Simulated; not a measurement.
# F6Rb2Th, PBEsol: a self-consistent calculation at fixed positions

Program: an electronic-structure code (development build), plane waves with its own PAW datasets. The cell is disordered. It was generated, and needn't be a real material.

## Input

Lengths are in Å, energies in eV and positions fractional. Keys for the starting density, mixing and convergence are left out.

```yaml
crystal:
  lattice:
    - [6.26603, 0.142645, 0.664226]
    - [-0.820007, 5.199461, 0.418161]
    - [-1.312439, 0.244581, 4.669103]
  atoms:
    - { symbol: F, position: [0.193594, 0.887575, 0.625496] }
    - { symbol: F, position: [0.948958, 0.688812, 0.831022] }
    - { symbol: F, position: [0.584126, 0.538747, 0.790922] }
    - { symbol: Rb, position: [0.229329, 0.036177, 0.103513] }
    - { symbol: Rb, position: [0.668628, 0.043307, 0.737996] }
    - { symbol: F, position: [0.616553, 0.875096, 0.25922] }
    - { symbol: F, position: [0.94459, 0.903931, 0.455997] }
    - { symbol: F, position: [0.795729, 0.706121, 0.176682] }
    - { symbol: Th, position: [0.084347, 0.453531, 0.489587] }
kpoints:
  mp_grid: { grid: [3, 4, 4], shift: [0.5, 0.5, 0.0] }
magnetization:
  spin_polarized: false
scf:
  occupations: { method: fermi_dirac, width: 0.0526 }
  lower_state_search: "off"
hamiltonian:
  pseudopotentials: { kind: paw }
  xc: pbesol
basis:
  ecutwfc: 420
```

## Result

- Free energy: -24286.2408 eV per cell, -2698.4712 eV per atom (its zero depends on the PAW datasets)
- Energy extrapolated to zero smearing: -24286.2039 eV per cell
- Valence electrons: 72
- k-points at the start of the run: 24
- Spin: not polarised

Electrons near each atom are the smooth valence density's integral over a sphere (radii in Å: F 0.96, Rb 1.40, Th 1.40). The spheres may overlap, only waves up to 11 Å⁻¹ are summed, and the values aren't ionic charges.

| Atom | Electrons |
|---|---|
| F 1 | 6.75 |
| F 2 | 6.65 |
| F 3 | 6.59 |
| Rb 4 | 7.56 |
| Rb 5 | 7.55 |
| F 6 | 6.67 |
| F 7 | 6.74 |
| F 8 | 6.65 |
| Th 9 | 8.37 |

Long-wave Fourier components of the smooth valence density, as its integral over the cell times exp(-iG·r), in electrons:

| h k l | d, Å | Re | Im |
|---|---|---|---|
| 1 0 0 | 6.185 | 10.7 | 7.35 |
| 0 1 0 | 5.180 | 9.88 | 21.1 |
| 0 0 1 | 4.734 | -5.81 | 4.69 |
| 1 -1 0 | 4.179 | 8.02 | -9.23 |
| 1 0 -1 | 4.062 | -9.73 | 5.09 |
| 1 1 0 | 3.791 | -9.97 | 3.18 |
| 0 1 1 | 3.790 | -0.80 | -6.33 |
| 1 -1 -1 | 3.548 | -2.70 | -1.17 |
| 1 0 1 | 3.515 | -6.49 | 3.69 |
| 0 1 -1 | 3.259 | -5.36 | 6.10 |
| 2 0 0 | 3.092 | -0.96 | -12.7 |
| 1 1 1 | 2.987 | -9.26 | 7.44 |
| 1 1 -1 | 2.932 | -2.36 | -18.5 |
| 1 -1 1 | 2.837 | 10.3 | -10.6 |

This state isn't known to be the ground state.
